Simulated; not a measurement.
# F6CuSn, a composed functional: a self-consistent calculation at fixed positions

Program: an electronic-structure code (development build), plane waves with its own PAW datasets. The cell is strained, with displaced atoms. It was generated, and needn't be a real material.

## Input

Lengths are in Å, energies in eV and positions fractional. Keys for the starting density, mixing and convergence are left out.

```yaml
crystal:
  lattice:
    - [2.605399, 4.48606, 0.010188]
    - [-2.604127, 4.485326, 0.002762]
    - [-2.597883, 1.501575, 4.65564]
  atoms:
    - { symbol: F, position: [0.421159, 0.562173, 0.243413] }
    - { symbol: F, position: [0.012638, 0.160556, 0.275771] }
    - { symbol: F, position: [0.793405, 0.784342, 0.233543] }
    - { symbol: F, position: [0.592167, 0.431635, 0.770217] }
    - { symbol: F, position: [0.975187, 0.83791, 0.755367] }
    - { symbol: F, position: [0.172411, 0.248876, 0.73144] }
    - { symbol: Cu, position: [0.485421, 0.006209, 0.496653] }
    - { symbol: Sn, position: [0.986253, 0.983362, 0.995625] }
kpoints:
  mp_grid: { grid: [3, 3, 2], shift: [0, 0, 0] }
magnetization:
  spin_polarized: false
scf:
  occupations: { method: fermi_dirac }
hamiltonian:
  pseudopotentials: { kind: paw }
  xc:
    exchange: pbe
    correlation: pbe
    exx: [{ coeff: 0.366, omega: 0.598 }, { coeff: 0.033 }]
basis:
  ecutwfc: 420
```

## Result

The hybrid ran on the mesh above. Its free energy and density were then corrected to a 4×5×4 mesh, by adding the change that a PBE run showed between the two meshes.

- Free energy: -17497.9757 eV per cell, -2187.2470 eV per atom (its zero depends on the PAW datasets)
- Valence electrons: 75
- k-points at the start of the run: 10
- Spin: not polarised

Electrons near each atom are the smooth valence density's integral over a sphere (radii in Å: F 0.96, Cu 1.40, Sn 1.40). The spheres may overlap, only waves up to 11 Å⁻¹ are summed, and the values aren't ionic charges.

| Atom | Electrons |
|---|---|
| F 1 | 6.73 |
| F 2 | 6.65 |
| F 3 | 6.78 |
| F 4 | 6.77 |
| F 5 | 6.82 |
| F 6 | 6.69 |
| Cu 7 | 17.53 |
| Sn 8 | 13.03 |

Long-wave Fourier components of the smooth valence density, as its integral over the cell times exp(-iG·r), in electrons:

| h k l | d, Å | Re | Im |
|---|---|---|---|
| 0 0 1 | 4.657 | -5.85 | -0.03 |
| 1 0 0 | 4.293 | 0.21 | 0.79 |
| 0 1 1 | 4.286 | -0.64 | 2.62 |
| 1 1 0 | 4.267 | 0.50 | 0.95 |
| 0 1 0 | 3.788 | 21.4 | 0.04 |
| 1 0 -1 | 3.780 | 19.5 | 1.79 |
| 1 1 1 | 3.780 | 21.7 | 4.30 |
| 1 0 1 | 2.766 | 22.7 | 5.20 |
| 0 1 2 | 2.759 | 25.9 | 1.21 |
| 1 1 -1 | 2.752 | 24.9 | 3.43 |
| 1 -1 -1 | 2.605 | 7.27 | 0.48 |
| 2 1 0 | 2.594 | 7.78 | 3.83 |
| 1 2 1 | 2.593 | 5.89 | 2.97 |
| 0 1 -1 | 2.376 | -12.4 | 3.78 |

This state isn't known to be the ground state.
